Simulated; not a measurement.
# Dy4As4Te4, PBE: a self-consistent calculation at fixed positions

Program: an electronic-structure code (development build), plane waves with its own PAW datasets. The cell is disordered. It was generated, and needn't be a real material.

## Input

Lengths are in Å, energies in eV and positions fractional. Keys for the starting density, mixing and convergence are left out.

```yaml
crystal:
  lattice:
    - [6.928762, 1.369532, 0.560099]
    - [0.015249, 6.567156, -0.80406]
    - [0.04955, 0.205831, 6.560775]
  atoms:
    - { symbol: Dy, position: [0.725078, 0.32923, 0.16278] }
    - { symbol: Dy, position: [0.361013, 0.019384, 0.865062] }
    - { symbol: Dy, position: [0.860067, 0.923416, 0.793762] }
    - { symbol: Dy, position: [0.234, 0.540797, 0.834129] }
    - { symbol: As, position: [0.627928, 0.611429, 0.84471] }
    - { symbol: As, position: [0.900494, 0.574734, 0.466371] }
    - { symbol: As, position: [0.265744, 0.42673, 0.380357] }
    - { symbol: As, position: [0.925545, 0.334728, 0.742668] }
    - { symbol: Te, position: [0.020189, 0.826987, 0.212956] }
    - { symbol: Te, position: [0.601736, 0.27787, 0.613453] }
    - { symbol: Te, position: [0.647139, 0.93026, 0.362405] }
    - { symbol: Te, position: [0.406402, 0.717013, 0.200556] }
kpoints:
  mp_grid: { grid: [3, 3, 3], shift: [0.5, 0.5, 0.0] }
magnetization:
  spin_polarized: false
scf:
  occupations: { method: fermi_dirac }
  lower_state_search: "off"
hamiltonian:
  pseudopotentials: { kind: paw }
  xc: pbe
basis:
  ecutwfc: 420
```

## Result

- Free energy: -89751.4206 eV per cell, -7479.2850 eV per atom (its zero depends on the PAW datasets)
- Energy extrapolated to zero smearing: -89749.9374 eV per cell
- Valence electrons: 204
- k-points at the start of the run: 14
- Spin: not polarised

Electrons near each atom are the smooth valence density's integral over a sphere (radii in Å: Dy 1.40, As 1.40, Te 1.40). The spheres may overlap, only waves up to 11 Å⁻¹ are summed, and the values aren't ionic charges.

| Atom | Electrons |
|---|---|
| Dy 1 | 17.98 |
| Dy 2 | 17.93 |
| Dy 3 | 18.03 |
| Dy 4 | 18.06 |
| As 5 | 14.36 |
| As 6 | 14.21 |
| As 7 | 14.01 |
| As 8 | 14.32 |
| Te 9 | 14.35 |
| Te 10 | 14.40 |
| Te 11 | 14.38 |
| Te 12 | 14.41 |

Long-wave Fourier components of the smooth valence density, as its integral over the cell times exp(-iG·r), in electrons:

| h k l | d, Å | Re | Im |
|---|---|---|---|
| 1 0 0 | 6.920 | -6.23 | 20.5 |
| 0 0 1 | 6.497 | 6.32 | 14.8 |
| 0 1 0 | 6.463 | -20.1 | 10.4 |
| 1 1 0 | 5.261 | 7.15 | 16.9 |
| 1 0 1 | 5.024 | -7.62 | -7.32 |
| 0 1 -1 | 4.856 | -3.40 | 10.1 |
| 1 0 -1 | 4.493 | -5.91 | -17.4 |
| 0 1 1 | 4.350 | 25.1 | 12.1 |
| 1 -1 0 | 4.323 | -17.2 | 3.88 |
| 1 1 -1 | 4.098 | 16.2 | -8.94 |
| 1 1 1 | 4.080 | 27.0 | -31.5 |
| 1 -1 1 | 3.863 | 0.06 | 6.80 |
| 2 0 0 | 3.460 | -18.6 | 17.5 |
| 1 -1 -1 | 3.383 | 4.16 | -8.47 |

This state isn't known to be the ground state.
